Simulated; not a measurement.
# CsTa3O10Ca2, r2SCAN: a self-consistent calculation at fixed positions

Program: an electronic-structure code (development build), plane waves with its own PAW datasets. The cell is strained, with displaced atoms. It was generated, and needn't be a real material.

## Input

Lengths are in Å, energies in eV and positions fractional. Keys for the starting density, mixing and convergence are left out.

```yaml
crystal:
  lattice:
    - [3.88655459, 0.07062689, 0.05957146]
    - [0.07062689, 3.79926794, -0.11487259]
    - [0.23505293, -0.4532563, 14.48638462]
  atoms:
    - { symbol: Cs, position: [0.50642306, 0.49675376, 0.5008652] }
    - { symbol: Ta, position: [0.01443429, 0.01368347, 0.00373744] }
    - { symbol: Ta, position: [0.99239124, 0.99963046, 0.27825704] }
    - { symbol: Ta, position: [0.99591431, 0.99758779, 0.72240591] }
    - { symbol: O, position: [0.01028639, 0.50694143, 0.25356609] }
    - { symbol: O, position: [0.5133135, 0.01288471, 0.25392774] }
    - { symbol: O, position: [0.99609964, 0.49572125, 0.74207633] }
    - { symbol: O, position: [0.50576295, 0.00912547, 0.73765774] }
    - { symbol: O, position: [0.99328031, 0.02170232, 0.12642389] }
    - { symbol: O, position: [0.99878601, 0.98989097, 0.87533561] }
    - { symbol: O, position: [0.00935168, 0.98928977, 0.39291815] }
    - { symbol: O, position: [0.9846476, 0.99602134, 0.60956007] }
    - { symbol: Ca, position: [0.50470127, 0.50715227, 0.14812962] }
    - { symbol: Ca, position: [0.51155696, 0.5023918, 0.85807938] }
    - { symbol: O, position: [0.01048861, 0.51197079, 0.00311703] }
    - { symbol: O, position: [0.49208745, 0.98904396, 0.99981279] }
kpoints:
  mp_grid: { grid: [5, 5, 2], shift: [0.5, 0.0, 0.0] }
magnetization:
  spin_polarized: false
scf:
  occupations: { method: fermi_dirac }
  lower_state_search: "off"
hamiltonian:
  pseudopotentials: { kind: paw }
  xc: r2scan
basis:
  ecutwfc: 500
```

## Result

- Free energy: -44869.4133 eV per cell, -2804.3383 eV per atom (its zero depends on the PAW datasets)
- Energy extrapolated to zero smearing: -44869.4133 eV per cell
- Valence electrons: 128
- k-points at the start of the run: 26
- Spin: not polarised

Electrons near each atom are the smooth valence density's integral over a sphere (radii in Å: Cs 1.40, Ta 1.40, O 0.95, Ca 1.40). The spheres may overlap, only waves up to 11 Å⁻¹ are summed, and the values aren't ionic charges.

| Atom | Electrons |
|---|---|
| Cs 1 | 6.70 |
| Ta 2 | 13.03 |
| Ta 3 | 12.80 |
| Ta 4 | 13.00 |
| O 5 | 5.92 |
| O 6 | 5.89 |
| O 7 | 5.92 |
| O 8 | 5.88 |
| O 9 | 5.95 |
| O 10 | 5.88 |
| O 11 | 5.92 |
| O 12 | 5.98 |
| Ca 13 | 8.46 |
| Ca 14 | 8.39 |
| O 15 | 5.95 |
| O 16 | 5.91 |

Long-wave Fourier components of the smooth valence density, as its integral over the cell times exp(-iG·r), in electrons:

| h k l | d, Å | Re | Im |
|---|---|---|---|
| 0 0 1 | 14.460 | 21.4 | -0.52 |
| 0 0 2 | 7.230 | -16.1 | -1.54 |
| 0 0 3 | 4.820 | 10.3 | 0.04 |
| 1 0 0 | 3.883 | 27.4 | 1.00 |
| 0 1 0 | 3.792 | 27.0 | -0.02 |
| 1 0 1 | 3.782 | 0.25 | -1.27 |
| 0 1 -1 | 3.725 | 0.77 | -0.37 |
| 1 0 -1 | 3.719 | 1.51 | -1.07 |
| 0 0 4 | 3.615 | 22.9 | 1.72 |
| 0 1 1 | 3.613 | 0.08 | -0.10 |
| 1 0 2 | 3.469 | -4.73 | -2.49 |
| 0 1 -2 | 3.448 | -4.12 | 0.90 |
| 1 0 -2 | 3.374 | -5.70 | -1.80 |
| 0 1 2 | 3.275 | -5.79 | 0.08 |

This state isn't known to be the ground state.
